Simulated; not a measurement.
# SrO6GeTe, r2SCAN: a self-consistent calculation at fixed positions

Program: an electronic-structure code (development build), plane waves with its own PAW datasets. The cell is strained, with displaced atoms. It was generated, and needn't be a real material.

## Input

Lengths are in Å, energies in eV and positions fractional. Keys for the starting density, mixing and convergence are left out.

```yaml
crystal:
  lattice:
    - [2.502379, 4.381333, -0.003544]
    - [-2.524098, 4.393873, 0.004295]
    - [-0.008363, 0.000462, 5.390152]
  atoms:
    - { symbol: Sr, position: [0.001706, 0.994373, 0.972947] }
    - { symbol: O, position: [0.414898, 0.594824, 0.320606] }
    - { symbol: O, position: [0.017535, 0.373866, 0.313336] }
    - { symbol: O, position: [0.605648, 0.003033, 0.309599] }
    - { symbol: O, position: [0.951643, 0.64656, 0.706925] }
    - { symbol: O, position: [0.617496, 0.375182, 0.704613] }
    - { symbol: O, position: [0.389408, 0.990221, 0.676147] }
    - { symbol: Ge, position: [0.646184, 0.656556, 0.487465] }
    - { symbol: Te, position: [0.326632, 0.334868, 0.502744] }
kpoints:
  mp_grid: { grid: [4, 4, 4], shift: [0.5, 0.5, 0.0] }
magnetization:
  spin_polarized: false
scf:
  occupations: { method: fermi_dirac }
  lower_state_search: "off"
hamiltonian:
  pseudopotentials: { kind: paw }
  xc: r2scan
basis:
  ecutwfc: 500
```

## Result

- Free energy: -18264.6262 eV per cell, -2029.4029 eV per atom (its zero depends on the PAW datasets)
- Energy extrapolated to zero smearing: -18264.6262 eV per cell
- Valence electrons: 76
- k-points at the start of the run: 32
- Spin: not polarised

Electrons near each atom are the smooth valence density's integral over a sphere (radii in Å: Sr 1.40, O 0.95, Ge 1.40, Te 1.40). The spheres may overlap, only waves up to 11 Å⁻¹ are summed, and the values aren't ionic charges.

| Atom | Electrons |
|---|---|
| Sr 1 | 8.02 |
| O 2 | 6.05 |
| O 3 | 5.91 |
| O 4 | 5.87 |
| O 5 | 5.75 |
| O 6 | 5.85 |
| O 7 | 5.92 |
| Ge 8 | 15.27 |
| Te 9 | 15.80 |

Long-wave Fourier components of the smooth valence density, as the integral over the cell of the density times exp(-iG·r), in electrons:

| h k l | d, Å | Re | Im |
|---|---|---|---|
| 0 0 1 | 5.390 | -29.5 | 0.92 |
| 1 1 0 | 4.388 | -9.14 | -1.12 |
| 0 1 0 | 4.371 | -9.96 | -0.62 |
| 1 0 0 | 4.352 | -12.0 | 0.28 |
| 1 1 1 | 3.403 | 14.7 | 3.35 |
| 1 1 -1 | 3.402 | 16.9 | 0.62 |
| 0 1 1 | 3.400 | 15.9 | 2.13 |
| 1 0 -1 | 3.390 | 19.6 | -0.79 |
| 0 1 -1 | 3.390 | 17.4 | -1.23 |
| 1 0 1 | 3.382 | 17.7 | 2.95 |
| 0 0 2 | 2.695 | 2.68 | 3.80 |
| 1 2 0 | 2.534 | 8.69 | 1.75 |
| 2 1 0 | 2.523 | 7.11 | 3.22 |
| 1 -1 0 | 2.513 | 11.7 | -0.15 |

This state isn't known to be the ground state.
